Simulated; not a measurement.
# Cs2Cl2, PBE: a self-consistent calculation at fixed positions

Program: an electronic-structure code (development build), plane waves with its own PAW datasets. The cell is disordered. It was generated, and needn't be a real material.

## Input

Lengths are in Å, energies in eV and positions fractional. Keys for the starting density, mixing and convergence are left out.

```yaml
crystal:
  lattice:
    - [4.783544, 0.364715, 0.269135]
    - [-0.191748, 6.523767, 0.295437]
    - [0.958857, 1.270526, 4.900927]
  atoms:
    - { symbol: Cs, position: [0.472267, 0.752194, 0.550211] }
    - { symbol: Cs, position: [0.123007, 0.166905, 0.985128] }
    - { symbol: Cl, position: [0.736226, 0.292319, 0.546295] }
    - { symbol: Cl, position: [0.858888, 0.685844, 0.982949] }
kpoints:
  mp_grid: { grid: [4, 3, 4], shift: [0.0, 0.5, 0.5] }
magnetization:
  spin_polarized: false
scf:
  occupations: { method: fermi_dirac }
  lower_state_search: "off"
hamiltonian:
  pseudopotentials: { kind: paw }
  xc: pbe
basis:
  ecutwfc: 420
```

## Result

- Free energy: -13507.3648 eV per cell, -3376.8412 eV per atom (its zero depends on the PAW datasets)
- Energy extrapolated to zero smearing: -13507.3648 eV per cell
- Valence electrons: 32
- k-points at the start of the run: 24
- Spin: not polarised

Electrons near each atom are the smooth valence density's integral over a sphere (radii in Å: Cs 1.40, Cl 1.28). The spheres may overlap, only waves up to 11 Å⁻¹ are summed, and the values aren't ionic charges.

| Atom | Electrons |
|---|---|
| Cs 1 | 6.72 |
| Cs 2 | 6.71 |
| Cl 3 | 6.24 |
| Cl 4 | 6.24 |

Long-wave Fourier components of the smooth valence density, as its integral over the cell times exp(-iG·r), in electrons:

| h k l | d, Å | Re | Im |
|---|---|---|---|
| 0 1 0 | 6.263 | -0.62 | 0.62 |
| 0 0 1 | 4.779 | 0.46 | 4.50 |
| 1 0 0 | 4.642 | 1.52 | 4.96 |
| 0 1 1 | 4.449 | 1.54 | -0.02 |
| 1 0 1 | 3.855 | 9.56 | -4.12 |
| 1 -1 0 | 3.776 | 1.16 | -0.28 |
| 1 1 0 | 3.684 | -0.25 | -7.78 |
| 1 1 1 | 3.632 | -8.50 | 2.84 |
| 0 1 -1 | 3.370 | 1.33 | 1.20 |
| 0 2 0 | 3.131 | -10.8 | -3.53 |
| 0 2 1 | 3.040 | 1.86 | -9.38 |
| 1 -1 1 | 3.018 | 8.15 | -4.76 |
| 1 0 -1 | 2.974 | 8.40 | -1.66 |
| 1 -1 -1 | 2.910 | 8.10 | -3.07 |

This state isn't known to be the ground state.
